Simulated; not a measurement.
# Bi2Zn4O7, a composed functional: a self-consistent calculation at fixed positions

Program: an electronic-structure code (development build), plane waves with its own PAW datasets. The cell is a crystal's, with a point defect. It was generated, and needn't be a real material.

## Input

Lengths are in Å, energies in eV and positions fractional. Keys for the starting density, mixing and convergence are left out.

```yaml
crystal:
  lattice:
    - [5.417644, -0.011262, 0.015039]
    - [-0.018859, 9.098346, -0.039618]
    - [0.008703, -0.013691, 3.135498]
  atoms:
    - { symbol: Bi, position: [0.019471, 0.013387, 0.959095] }
    - { symbol: Bi, position: [0.484007, 0.503787, 0.97236] }
    - { symbol: Zn, position: [0.068453, 0.315663, 0.525603] }
    - { symbol: Zn, position: [0.904776, 0.693671, 0.505704] }
    - { symbol: Zn, position: [0.573656, 0.183362, 0.525345] }
    - { symbol: Zn, position: [0.401402, 0.797308, 0.492119] }
    - { symbol: O, position: [0.232002, 0.048662, 0.457232] }
    - { symbol: O, position: [0.773824, 0.948943, 0.438443] }
    - { symbol: O, position: [0.736253, 0.445495, 0.476753] }
    - { symbol: O, position: [0.265586, 0.564526, 0.49709] }
    - { symbol: O, position: [0.36627, 0.288404, 0.023806] }
    - { symbol: O, position: [0.656953, 0.700419, 0.001296] }
    - { symbol: O, position: [0.847198, 0.187173, 0.030227] }
kpoints:
  mp_grid: { grid: [4, 2, 6], shift: [0.5, 0.0, 0.0] }
magnetization:
  spin_polarized: false
scf:
  occupations: { method: fermi_dirac }
  lower_state_search: "off"
hamiltonian:
  pseudopotentials: { kind: paw }
  xc: { exchange: rpbe, correlation: lda }
basis:
  ecutwfc: 420
```

## Result

- Free energy: -42477.2462 eV per cell, -3267.4805 eV per atom (its zero depends on the PAW datasets)
- Energy extrapolated to zero smearing: -42477.1811 eV per cell
- Valence electrons: 120
- k-points at the start of the run: 24
- Spin: not polarised

Electrons near each atom are the smooth valence density's integral over a sphere (radii in Å: Bi 1.40, Zn 1.40, O 0.95). The spheres may overlap, only waves up to 11 Å⁻¹ are summed, and the values aren't ionic charges.

| Atom | Electrons |
|---|---|
| Bi 1 | 13.78 |
| Bi 2 | 13.52 |
| Zn 3 | 11.10 |
| Zn 4 | 11.21 |
| Zn 5 | 11.25 |
| Zn 6 | 11.08 |
| O 7 | 5.90 |
| O 8 | 5.75 |
| O 9 | 5.76 |
| O 10 | 5.83 |
| O 11 | 5.76 |
| O 12 | 5.81 |
| O 13 | 5.89 |

Long-wave Fourier components of the smooth valence density, as its integral over the cell times exp(-iG·r), in electrons:

| h k l | d, Å | Re | Im |
|---|---|---|---|
| 0 1 0 | 9.098 | -1.22 | -5.09 |
| 1 0 0 | 5.418 | -2.87 | 2.50 |
| 1 -1 0 | 4.663 | 17.4 | 4.07 |
| 1 1 0 | 4.646 | 11.5 | -2.77 |
| 0 2 0 | 4.549 | -4.10 | -7.88 |
| 1 -2 0 | 3.491 | -2.81 | -4.46 |
| 1 2 0 | 3.477 | 9.97 | -3.79 |
| 0 0 1 | 3.135 | -22.4 | 0.78 |
| 0 3 0 | 3.033 | 4.33 | -2.47 |
| 0 1 -1 | 2.972 | -1.51 | -3.77 |
| 0 1 1 | 2.956 | 0.94 | -7.34 |
| 1 0 1 | 2.720 | -2.21 | 3.30 |
| 2 0 0 | 2.709 | 8.98 | 6.82 |
| 1 0 -1 | 2.707 | -4.54 | 1.54 |

This state isn't known to be the ground state.
